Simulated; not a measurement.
# In4B6, a composed functional: a self-consistent calculation at fixed positions

Program: an electronic-structure code (development build), plane waves with its own PAW datasets. The cell is a known structure type with other elements put in, at an estimated volume. It was generated, and needn't be a real material.

## Input

Lengths are in Å, energies in eV and positions fractional. Keys for the starting density, mixing and convergence are left out.

```yaml
crystal:
  lattice:
    - [2.691003, 4.660953, 0.0]
    - [-2.691003, 4.660953, 0.0]
    - [0.0, -3.107302, 4.744121]
  atoms:
    - { symbol: In, position: [0.35731, 0.35731, 0.07193] }
    - { symbol: In, position: [0.14269, 0.14269, 0.42807] }
    - { symbol: In, position: [0.64269, 0.64269, 0.92807] }
    - { symbol: In, position: [0.85731, 0.85731, 0.57193] }
    - { symbol: B, position: [0.548, 0.952, 0.75] }
    - { symbol: B, position: [0.25, 0.548, 0.75] }
    - { symbol: B, position: [0.952, 0.25, 0.75] }
    - { symbol: B, position: [0.452, 0.048, 0.25] }
    - { symbol: B, position: [0.75, 0.452, 0.25] }
    - { symbol: B, position: [0.048, 0.75, 0.25] }
kpoints:
  mp_grid: { grid: [4, 4, 4], shift: [0.0, 0.0, 0.0] }
magnetization:
  spin_polarized: false
scf:
  occupations: { method: methfessel_paxton, width: 0.0351 }
  lower_state_search: "off"
hamiltonian:
  pseudopotentials: { kind: paw }
  xc: { exchange: rpbe, correlation: lyp }
basis:
  ecutwfc: 420
```

## Result

- Free energy: -23325.9381 eV per cell, -2332.5938 eV per atom (its zero depends on the PAW datasets)
- Energy extrapolated to zero smearing: -23325.9380 eV per cell
- Valence electrons: 70
- k-points at the start of the run: 13
- Spin: not polarised

Electrons near each atom are the smooth valence density's integral over a sphere (radii in Å: In 1.40, B 1.15). The spheres may overlap, only waves up to 11 Å⁻¹ are summed, and the values aren't ionic charges.

| Atom | Electrons |
|---|---|
| In 1 | 12.44 |
| In 2 | 12.44 |
| In 3 | 12.44 |
| In 4 | 12.44 |
| B 5 | 2.98 |
| B 6 | 2.98 |
| B 7 | 2.98 |
| B 8 | 2.98 |
| B 9 | 2.98 |
| B 10 | 2.98 |

Long-wave Fourier components of the smooth valence density, as its integral over the cell times exp(-iG·r), in electrons:

| h k l | d, Å | Re | Im |
|---|---|---|---|
| 0 1 -1 | 3.899 | -9.58 | 0.00 |
| 1 0 -1 | 3.899 | -9.58 | 0.00 |
| 1 1 0 | 3.899 | -9.58 | 0.00 |
| 1 1 -2 | 2.828 | -24.9 | 0.00 |
| 0 1 1 | 2.828 | -24.9 | 0.00 |
| 1 0 1 | 2.828 | -24.9 | 0.00 |
| 1 2 -1 | 2.691 | 24.0 | 0.00 |
| 1 -1 0 | 2.691 | 24.0 | 0.00 |
| 2 1 -1 | 2.691 | 24.0 | 0.00 |
| 0 0 2 | 2.372 | 9.29 | 0.00 |
| 1 2 0 | 2.341 | -4.20 | 0.00 |
| 1 2 -2 | 2.341 | 4.20 | 0.00 |
| 1 -1 1 | 2.341 | -4.20 | 0.00 |
| 1 -1 -1 | 2.341 | 4.20 | 0.00 |

This state isn't known to be the ground state.
